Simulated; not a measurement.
# Ti4O12, a composed functional: a self-consistent calculation at fixed positions

Program: an electronic-structure code (development build), plane waves with its own PAW datasets. The cell is a known structure type with other elements put in, at an estimated volume. It was generated, and needn't be a real material.

## Input

Lengths are in Å, energies in eV and positions fractional. Keys for the starting density, mixing and convergence are left out.

```yaml
crystal:
  lattice:
    - [3.969996, 0.0, 0.0]
    - [0.0, 13.88261, 0.0]
    - [0.0, 0.0, 3.70597]
  atoms:
    - { symbol: Ti, position: [0.075, 0.102, 0.25], spin: 1.0 }
    - { symbol: Ti, position: [0.925, 0.898, 0.75], spin: 1.0 }
    - { symbol: Ti, position: [0.575, 0.398, 0.75], spin: 1.0 }
    - { symbol: Ti, position: [0.425, 0.602, 0.25], spin: 1.0 }
    - { symbol: O, position: [0.526, 0.426, 0.25] }
    - { symbol: O, position: [0.474, 0.574, 0.75] }
    - { symbol: O, position: [0.026, 0.074, 0.75] }
    - { symbol: O, position: [0.974, 0.926, 0.25] }
    - { symbol: O, position: [0.566, 0.086, 0.25] }
    - { symbol: O, position: [0.434, 0.914, 0.75] }
    - { symbol: O, position: [0.066, 0.414, 0.75] }
    - { symbol: O, position: [0.934, 0.586, 0.25] }
    - { symbol: O, position: [0.01, 0.224, 0.25] }
    - { symbol: O, position: [0.99, 0.776, 0.75] }
    - { symbol: O, position: [0.51, 0.276, 0.75] }
    - { symbol: O, position: [0.49, 0.724, 0.25] }
kpoints:
  mp_grid: { grid: [5, 2, 5], shift: [0.5, 0.0, 0.5] }
magnetization:
  spin_polarized: true
scf:
  occupations: { method: gaussian, width: 0.1719 }
hamiltonian:
  pseudopotentials: { kind: paw }
  xc:
    exchange: { pbe: { weight: 1.0, kappa: 1.027, mu: 0.216 } }
    correlation: lyp
basis:
  ecutwfc: 420
```

## Result

- Free energy: -16825.7595 eV per cell, -1051.6100 eV per atom (its zero depends on the PAW datasets)
- Energy extrapolated to zero smearing: -16825.6825 eV per cell
- Valence electrons: 120
- k-points at the start of the run: 18
- Spin: collinear
- Total spin moment of the cell: about -8.0 μB

Electrons near each atom are the smooth valence density's integral over a sphere (radii in Å: Ti 1.40, O 0.95). The spheres may overlap, only waves up to 11 Å⁻¹ are summed, and the values aren't ionic charges. The spin moments are the program's own, from other spheres that don't overlap.

| Atom | Electrons | Spin moment, μB |
|---|---|---|
| Ti 1 | 12.30 | 0.09 |
| Ti 2 | 12.30 | 0.09 |
| Ti 3 | 12.30 | 0.09 |
| Ti 4 | 12.30 | 0.09 |
| O 5 | 5.64 | -0.42 |
| O 6 | 5.64 | -0.42 |
| O 7 | 5.64 | -0.42 |
| O 8 | 5.64 | -0.42 |
| O 9 | 5.47 | -0.79 |
| O 10 | 5.47 | -0.79 |
| O 11 | 5.47 | -0.79 |
| O 12 | 5.47 | -0.79 |
| O 13 | 5.48 | -0.61 |
| O 14 | 5.48 | -0.61 |
| O 15 | 5.48 | -0.61 |
| O 16 | 5.48 | -0.61 |

Long-wave Fourier components of the smooth valence density, as its integral over the cell times exp(-iG·r), in electrons:

| h k l | d, Å | Re | Im |
|---|---|---|---|
| 0 2 0 | 6.941 | 14.7 | 0.00 |
| 1 1 0 | 3.817 | 29.3 | 0.00 |
| 1 -1 0 | 3.817 | 29.3 | 0.00 |
| 0 4 0 | 3.471 | -27.6 | 0.00 |
| 1 2 0 | 3.446 | -9.84 | 0.00 |
| 1 -2 0 | 3.446 | 9.84 | 0.00 |
| 0 2 1 | 3.269 | -36.4 | 0.00 |
| 0 2 -1 | 3.269 | 36.4 | 0.00 |
| 1 3 0 | 3.013 | -13.3 | 0.00 |
| 1 -3 0 | 3.013 | -13.3 | 0.00 |
| 1 0 1 | 2.709 | -3.74 | 0.00 |
| 1 0 -1 | 2.709 | 3.74 | 0.00 |
| 1 1 1 | 2.659 | -15.0 | 0.00 |
| 1 1 -1 | 2.659 | 15.0 | 0.00 |

This state isn't known to be the ground state.
